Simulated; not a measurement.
# DyAs, a composed functional: a self-consistent calculation at fixed positions

Program: an electronic-structure code (development build), plane waves with its own PAW datasets. The system is an isolated atom, molecule or cluster in a periodic box.

## Input

Lengths are in Å, energies in eV and positions fractional. Keys for the starting density, mixing and convergence are left out.

```yaml
crystal:
  lattice:
    - [9.911564, 0.0, 0.0]
    - [0.0, 12.999141, 0.0]
    - [0.0, 0.0, 9.9308]
  atoms:
    - { symbol: Dy, position: [0.724179, 0.963031, 0.851757] }
    - { symbol: As, position: [0.62115, 0.15696, 0.893959] }
kpoints:
  mp_grid: { grid: [1, 1, 1], shift: [0.0, 0.0, 0.0] }
magnetization:
  spin_polarized: false
scf:
  occupations: { method: gaussian, width: 0.0143 }
  lower_state_search: standard
hamiltonian:
  pseudopotentials: { kind: paw }
  xc: { exchange: r2scan, correlation: pbesol }
basis:
  ecutwfc: 500
```

## Result

- Free energy: -15490.5801 eV per cell, -7745.2900 eV per atom (its zero depends on the PAW datasets)
- Energy extrapolated to zero smearing: -15490.5736 eV per cell
- Valence electrons: 35
- k-points at the start of the run: 1
- Spin: not polarised

Electrons near each atom are the smooth valence density's integral over a sphere (radii in Å: Dy 1.40, As 1.40). The spheres may overlap, only waves up to 11 Å⁻¹ are summed, and the values aren't ionic charges.

| Atom | Electrons |
|---|---|
| Dy 1 | 17.81 |
| As 2 | 13.75 |

Long-wave Fourier components of the smooth valence density, as its integral over the cell times exp(-iG·r), in electrons:

| h k l | d, Å | Re | Im |
|---|---|---|---|
| 0 1 0 | 12.999 | 26.7 | -8.39 |
| 0 0 1 | 9.931 | 22.7 | 24.0 |
| 1 0 0 | 9.912 | -13.7 | 28.4 |
| 0 1 1 | 7.891 | 20.9 | 12.0 |
| 0 1 -1 | 7.891 | 12.6 | -25.9 |
| 1 1 0 | 7.882 | -4.42 | 30.8 |
| 1 -1 0 | 7.882 | -13.0 | 14.7 |
| 1 0 1 | 7.015 | -29.7 | 9.46 |
| 1 0 -1 | 7.015 | 10.3 | 26.7 |
| 0 2 0 | 6.500 | 10.1 | -5.35 |
| 1 1 1 | 6.174 | -23.2 | 16.3 |
| 1 1 -1 | 6.174 | 19.0 | 24.0 |
| 1 -1 1 | 6.174 | -21.8 | 0.51 |
| 1 -1 -1 | 6.174 | 1.93 | 15.3 |

This state isn't known to be the ground state.
